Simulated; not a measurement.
# SnTl2As2S6, PBE with spin-orbit coupling: a self-consistent calculation at fixed positions

Program: an electronic-structure code (development build), plane waves with its own PAW datasets. The cell is strained, with displaced atoms. It was generated, and needn't be a real material.

## Input

Lengths are in Å, energies in eV and positions fractional. Keys for the starting density, mixing and convergence are left out.

```yaml
crystal:
  lattice:
    - [6.77887, 0.007966, 0.03635]
    - [-3.382537, 5.799271, -0.040855]
    - [0.038983, -0.028087, 7.221799]
  atoms:
    - { symbol: Sn, position: [0.983642, 0.973238, 0.988645] }
    - { symbol: Tl, position: [0.342152, 0.681732, 0.378056] }
    - { symbol: Tl, position: [0.671119, 0.341829, 0.603617] }
    - { symbol: As, position: [0.34165, 0.671195, 0.918112] }
    - { symbol: As, position: [0.643012, 0.320173, 0.07458] }
    - { symbol: S, position: [0.195501, 0.342194, 0.758079] }
    - { symbol: S, position: [0.641731, 0.87644, 0.76102] }
    - { symbol: S, position: [0.180577, 0.822495, 0.791341] }
    - { symbol: S, position: [0.831005, 0.656053, 0.215706] }
    - { symbol: S, position: [0.339853, 0.120592, 0.227719] }
    - { symbol: S, position: [0.895868, 0.230093, 0.21269] }
kpoints:
  mp_grid: { grid: [3, 3, 3], shift: [0.0, 0.5, 0.5] }
magnetization:
  noncollinear: true
  spin_orbit: true
scf:
  occupations: { method: fermi_dirac }
hamiltonian:
  pseudopotentials: { kind: paw_fr }
  xc: pbe
basis:
  ecutwfc: 420
```

## Result

- Free energy: -44113.1052 eV per cell, -4010.2823 eV per atom (its zero depends on the PAW datasets)
- Energy extrapolated to zero smearing: -44113.1025 eV per cell
- Valence electrons: 106
- k-points at the start of the run: 14
- Spin: spinor wavefunctions, with every site's spin moment under 0.01 μB

Electrons near each atom are the smooth valence density's integral over a sphere (radii in Å: Sn 1.40, Tl 1.40, As 1.40, S 1.32). The spheres may overlap, only waves up to 11 Å⁻¹ are summed, and the values aren't ionic charges.

| Atom | Electrons |
|---|---|
| Sn 1 | 12.20 |
| Tl 2 | 11.13 |
| Tl 3 | 11.11 |
| As 4 | 14.60 |
| As 5 | 14.35 |
| S 6 | 5.30 |
| S 7 | 5.42 |
| S 8 | 5.55 |
| S 9 | 5.40 |
| S 10 | 5.42 |
| S 11 | 5.26 |

Long-wave Fourier components of the smooth valence density, as the integral over the cell of the density times exp(-iG·r), in electrons:

| h k l | d, Å | Re | Im |
|---|---|---|---|
| 0 0 1 | 7.221 | 24.3 | 0.56 |
| 1 0 0 | 5.860 | -10.4 | -1.22 |
| 1 -1 0 | 5.847 | -10.2 | -1.27 |
| 0 1 0 | 5.803 | -6.27 | 1.91 |
| 1 -1 1 | 4.574 | -0.65 | -0.34 |
| 1 0 1 | 4.562 | 12.1 | -1.08 |
| 0 1 -1 | 4.541 | 14.3 | 0.68 |
| 1 0 -1 | 4.538 | 0.94 | 0.42 |
| 1 -1 -1 | 4.515 | 15.2 | -2.06 |
| 0 1 1 | 4.506 | 2.23 | 2.75 |
| 0 0 2 | 3.611 | 4.80 | 0.79 |
| 2 -1 0 | 3.389 | 39.9 | 2.01 |
| 1 1 0 | 3.364 | 37.7 | 0.02 |
| 1 -2 0 | 3.357 | 37.9 | -0.32 |

This state isn't known to be the ground state.
